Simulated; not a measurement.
# Eu2In4As4, PBE: a self-consistent calculation at fixed positions

Program: an electronic-structure code (development build), plane waves with its own PAW datasets. The cell is a slab in vacuum. It was generated, and needn't be a real material.

## Input

Lengths are in Å, energies in eV and positions fractional. Keys for the starting density, mixing and convergence are left out.

```yaml
crystal:
  lattice:
    - [4.163018, 0.0, 0.0]
    - [2.10472, 3.740543, 0.0]
    - [0.0, 0.0, 25.514568]
  atoms:
    - { symbol: Eu, position: [0.129486, 0.247649, 0.302998] }
    - { symbol: Eu, position: [0.762081, 0.879218, 0.658051] }
    - { symbol: In, position: [0.556571, 0.514935, 0.176405] }
    - { symbol: In, position: [0.169021, 0.222878, 0.529202] }
    - { symbol: In, position: [0.183726, 0.198367, 0.090699] }
    - { symbol: In, position: [0.850804, 0.834797, 0.447037] }
    - { symbol: As, position: [0.822504, 0.90169, 0.229084] }
    - { symbol: As, position: [0.54197, 0.564066, 0.573979] }
    - { symbol: As, position: [0.870388, 0.873059, 0.033384] }
    - { symbol: As, position: [0.541821, 0.533245, 0.381343] }
kpoints:
  mp_grid: { grid: [5, 5, 1], shift: [0.0, 0.0, 0.0] }
magnetization:
  spin_polarized: false
scf:
  occupations: { method: fermi_dirac }
  lower_state_search: "off"
hamiltonian:
  pseudopotentials: { kind: paw }
  xc: pbe
basis:
  ecutwfc: 420
```

## Result

- Free energy: -59337.3693 eV per cell, -5933.7369 eV per atom (its zero depends on the PAW datasets)
- Energy extrapolated to zero smearing: -59336.4179 eV per cell
- Valence electrons: 146
- k-points at the start of the run: 13
- Spin: not polarised

Electrons near each atom are the smooth valence density's integral over a sphere (radii in Å: Eu 1.40, In 1.40, As 1.40). The spheres may overlap, only waves up to 11 Å⁻¹ are summed, and the values aren't ionic charges.

| Atom | Electrons |
|---|---|
| Eu 1 | 14.68 |
| Eu 2 | 14.68 |
| In 3 | 11.40 |
| In 4 | 11.47 |
| In 5 | 11.34 |
| In 6 | 11.33 |
| As 7 | 14.08 |
| As 8 | 14.12 |
| As 9 | 13.73 |
| As 10 | 13.96 |

Long-wave Fourier components of the smooth valence density, as its integral over the cell times exp(-iG·r), in electrons:

| h k l | d, Å | Re | Im |
|---|---|---|---|
| 0 0 1 | 25.515 | -30.7 | -43.5 |
| 0 0 2 | 12.757 | 9.10 | -29.8 |
| 0 0 3 | 8.505 | 10.5 | 5.08 |
| 0 0 4 | 6.379 | -2.36 | -11.9 |
| 0 0 5 | 5.103 | 9.46 | -14.7 |
| 0 0 6 | 4.252 | -2.16 | -21.3 |
| 0 1 0 | 3.740 | 3.86 | 9.40 |
| 0 1 1 | 3.701 | 5.74 | 1.00 |
| 0 1 -1 | 3.701 | 23.7 | -6.58 |
| 1 1 0 | 3.647 | -7.14 | 3.90 |
| 0 0 7 | 3.645 | -4.45 | 3.47 |
| 1 0 0 | 3.628 | 4.07 | 21.7 |
| 1 1 1 | 3.611 | -5.90 | 8.46 |
| 1 1 -1 | 3.611 | 2.86 | 14.3 |

This state isn't known to be the ground state.
